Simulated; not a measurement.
# CdNa4P2, PBE: a self-consistent calculation at fixed positions

Program: an electronic-structure code (development build), plane waves with its own PAW datasets. The cell is strained, with displaced atoms. It was generated, and needn't be a real material.

## Input

Lengths are in Å, energies in eV and positions fractional. Keys for the starting density, mixing and convergence are left out.

```yaml
crystal:
  lattice:
    - [2.839199, 4.972448, -0.031413]
    - [-2.88271, 4.997569, -0.029914]
    - [-2.87058, 1.618167, 9.017366]
  atoms:
    - { symbol: Cd, position: [0.03266, 0.998728, 0.004619] }
    - { symbol: Na, position: [0.380325, 0.207034, 0.176323] }
    - { symbol: Na, position: [0.575117, 0.797836, 0.821124] }
    - { symbol: P, position: [0.087604, 0.820042, 0.27839] }
    - { symbol: P, position: [0.886822, 0.201778, 0.732201] }
    - { symbol: Na, position: [0.190248, 0.601473, 0.604189] }
    - { symbol: Na, position: [0.784335, 0.434328, 0.367611] }
kpoints:
  mp_grid: { grid: [4, 4, 2], shift: [0.0, 0.0, 0.5] }
magnetization:
  spin_polarized: false
scf:
  occupations: { method: fermi_dirac }
  lower_state_search: "off"
hamiltonian:
  pseudopotentials: { kind: paw }
  xc: pbe
basis:
  ecutwfc: 420
```

## Result

- Free energy: -15712.7185 eV per cell, -2244.6741 eV per atom (its zero depends on the PAW datasets)
- Energy extrapolated to zero smearing: -15712.7135 eV per cell
- Valence electrons: 66
- k-points at the start of the run: 16
- Spin: not polarised

Electrons near each atom are the smooth valence density's integral over a sphere (radii in Å: Cd 1.40, Na 1.40, P 1.39). The spheres may overlap, only waves up to 11 Å⁻¹ are summed, and the values aren't ionic charges.

| Atom | Electrons |
|---|---|
| Cd 1 | 18.79 |
| Na 2 | 8.14 |
| Na 3 | 8.14 |
| P 4 | 4.23 |
| P 5 | 4.20 |
| Na 6 | 8.15 |
| Na 7 | 8.13 |

Long-wave Fourier components of the smooth valence density, as its integral over the cell times exp(-iG·r), in electrons:

| h k l | d, Å | Re | Im |
|---|---|---|---|
| 0 0 1 | 9.026 | 12.6 | -1.53 |
| 1 1 0 | 4.913 | 14.3 | -4.87 |
| 0 1 1 | 4.894 | 16.4 | -1.04 |
| 1 0 0 | 4.858 | 14.4 | -4.40 |
| 0 1 0 | 4.684 | 10.4 | 1.38 |
| 1 1 1 | 4.659 | 9.82 | -4.08 |
| 1 0 -1 | 4.654 | 8.88 | -2.10 |
| 0 0 2 | 4.513 | 1.67 | -0.40 |
| 1 1 -1 | 4.038 | 5.65 | -5.19 |
| 0 1 2 | 4.001 | 4.75 | 0.08 |
| 1 0 1 | 3.980 | 4.75 | -4.62 |
| 0 1 -1 | 3.677 | 37.7 | -2.37 |
| 1 0 -2 | 3.663 | 37.4 | -2.58 |
| 1 1 2 | 3.645 | 37.2 | 0.45 |

This state isn't known to be the ground state.
